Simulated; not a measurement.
# Y2O4Cu2, r2SCAN +U: a self-consistent calculation at fixed positions

Program: an electronic-structure code (development build), plane waves with its own PAW datasets. The cell is strained, with displaced atoms. It was generated, and needn't be a real material.

## Input

Lengths are in Å, energies in eV and positions fractional. Keys for the starting density, mixing and convergence are left out.

```yaml
crystal:
  lattice:
    - [1.674073, 3.024125, 0.069964]
    - [-1.717115, 3.048976, -0.02132]
    - [0.29415, 0.090499, 11.246678]
  atoms:
    - { symbol: "Y", position: [0.028091, 0.989477, 0.006443] }
    - { symbol: "Y", position: [0.993, 0.01073, 0.504875] }
    - { symbol: O, position: [0.303028, 0.337949, 0.084212] }
    - { symbol: O, position: [0.704937, 0.654323, 0.59032] }
    - { symbol: O, position: [0.330167, 0.343813, 0.401855] }
    - { symbol: O, position: [0.668537, 0.610799, 0.906723] }
    - { symbol: Cu, position: [0.32826, 0.35553, 0.241146] }
    - { symbol: Cu, position: [0.675037, 0.652759, 0.728915] }
kpoints:
  mp_grid: { grid: [6, 6, 2], shift: [0.0, 0.0, 0.0] }
magnetization:
  spin_polarized: true
scf:
  occupations: { method: gaussian, width: 0.132 }
hamiltonian:
  pseudopotentials: { kind: paw }
  xc: r2scan
  hubbard:
    projectors: all-electron-ortho-atomic
    sites:
      - { species: Cu, l: d, u_eff: 1.01 }
      - { species: O, l: p, u_eff: 5.14 }
basis:
  ecutwfc: 500
```

## Result

- Free energy: -23257.0653 eV per cell, -2907.1332 eV per atom (its zero depends on the PAW datasets)
- Energy extrapolated to zero smearing: -23257.0653 eV per cell
- Valence electrons: 84
- k-points at the start of the run: 40
- Spin: collinear, with every site's spin moment under 0.01 μB

Electrons near each atom are the smooth valence density's integral over a sphere (radii in Å: Y 1.40, O 0.95, Cu 1.40). The spheres may overlap, only waves up to 11 Å⁻¹ are summed, and the values aren't ionic charges.

| Atom | Electrons |
|---|---|
| Y 1 | 9.17 |
| Y 2 | 9.06 |
| O 3 | 5.95 |
| O 4 | 6.13 |
| O 5 | 5.86 |
| O 6 | 5.83 |
| Cu 7 | 19.19 |
| Cu 8 | 19.69 |

Long-wave Fourier components of the smooth valence density, as the integral over the cell of the density times exp(-iG·r), in electrons:

| h k l | d, Å | Re | Im |
|---|---|---|---|
| 0 0 1 | 11.233 | -1.15 | -0.19 |
| 0 0 2 | 5.617 | -7.97 | -7.06 |
| 0 0 3 | 3.744 | 4.55 | 0.91 |
| 1 1 0 | 3.036 | -11.1 | -0.67 |
| 0 1 0 | 2.977 | -18.0 | -0.58 |
| 1 1 1 | 2.943 | 35.8 | 0.70 |
| 1 0 0 | 2.939 | -10.4 | -0.49 |
| 1 1 -1 | 2.919 | -32.6 | 1.24 |
| 0 1 -1 | 2.906 | 30.4 | -2.48 |
| 1 0 1 | 2.882 | -34.0 | -3.96 |
| 0 1 1 | 2.851 | -30.4 | -2.53 |
| 0 0 4 | 2.808 | 24.1 | 7.70 |
| 1 0 -1 | 2.807 | 33.7 | -4.63 |
| 1 1 2 | 2.690 | 15.9 | 2.35 |

This state isn't known to be the ground state.
